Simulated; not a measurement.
# F4S4Hg5Pd, r2SCAN: a self-consistent calculation at fixed positions

Program: an electronic-structure code (development build), plane waves with its own PAW datasets. The cell is a crystal's, with a point defect. It was generated, and needn't be a real material.

## Input

Lengths are in Å, energies in eV and positions fractional. Keys for the starting density, mixing and convergence are left out.

```yaml
crystal:
  lattice:
    - [-4.05751, 4.082589, 4.150319]
    - [3.899588, -4.140999, 4.050807]
    - [4.030158, 4.113647, -4.208729]
  atoms:
    - { symbol: F, position: [0.066669, 0.068851, 0.063634] }
    - { symbol: F, position: [0.465722, 0.987024, 0.396564] }
    - { symbol: F, position: [0.417156, 0.50527, 0.01095] }
    - { symbol: F, position: [0.00167, 0.419208, 0.509228] }
    - { symbol: S, position: [0.572846, 0.579545, 0.57533] }
    - { symbol: S, position: [0.495852, 0.013617, 0.934693] }
    - { symbol: S, position: [0.921533, 0.479112, 0.998415] }
    - { symbol: S, position: [0.984793, 0.916787, 0.49044] }
    - { symbol: Hg, position: [0.24502, 0.581559, 0.322065] }
    - { symbol: Hg, position: [0.745224, 0.921885, 0.179859] }
    - { symbol: Pd, position: [0.321578, 0.249867, 0.574757] }
    - { symbol: Hg, position: [0.185819, 0.766572, 0.926778] }
    - { symbol: Hg, position: [0.552105, 0.325048, 0.250415] }
    - { symbol: Hg, position: [0.938932, 0.16821, 0.740725] }
kpoints:
  mp_grid: { grid: [3, 3, 3], shift: [0.0, 0.0, 0.5] }
magnetization:
  spin_polarized: false
scf:
  occupations: { method: fermi_dirac, width: 0.0149 }
  lower_state_search: "off"
hamiltonian:
  pseudopotentials: { kind: paw }
  xc: r2scan
basis:
  ecutwfc: 500
```

## Result

- Free energy: -82985.6671 eV per cell, -5927.5476 eV per atom (its zero depends on the PAW datasets)
- Energy extrapolated to zero smearing: -82985.6671 eV per cell
- Valence electrons: 170
- k-points at the start of the run: 14
- Spin: not polarised

Electrons near each atom are the smooth valence density's integral over a sphere (radii in Å: F 0.96, S 1.32, Hg 1.40, Pd 1.40). The spheres may overlap, only waves up to 11 Å⁻¹ are summed, and the values aren't ionic charges.

| Atom | Electrons |
|---|---|
| F 1 | 6.66 |
| F 2 | 6.64 |
| F 3 | 6.65 |
| F 4 | 6.64 |
| S 5 | 5.45 |
| S 6 | 5.53 |
| S 7 | 5.44 |
| S 8 | 5.58 |
| Hg 9 | 18.62 |
| Hg 10 | 18.58 |
| Pd 11 | 16.93 |
| Hg 12 | 18.56 |
| Hg 13 | 18.75 |
| Hg 14 | 18.76 |

Long-wave Fourier components of the smooth valence density, as its integral over the cell times exp(-iG·r), in electrons:

| h k l | d, Å | Re | Im |
|---|---|---|---|
| 0 1 -1 | 5.838 | 0.12 | 14.8 |
| 1 0 -1 | 5.812 | -1.50 | -22.4 |
| 1 0 0 | 5.754 | 0.04 | -20.8 |
| 1 -1 0 | 5.718 | 2.34 | 17.0 |
| 0 0 1 | 5.677 | 1.17 | -19.2 |
| 0 1 0 | 5.589 | 2.75 | -14.0 |
| 1 1 -1 | 4.098 | -13.2 | -2.42 |
| 1 -1 1 | 4.098 | -9.90 | -0.18 |
| 1 -1 -1 | 3.962 | -8.58 | -2.41 |
| 1 1 -2 | 3.384 | -14.5 | -32.2 |
| 2 0 -1 | 3.360 | 12.5 | -27.6 |
| 0 1 -2 | 3.357 | 18.3 | 24.4 |
| 2 -1 0 | 3.341 | -18.2 | 35.9 |
| 1 -2 1 | 3.328 | -16.8 | -29.8 |

This state isn't known to be the ground state.
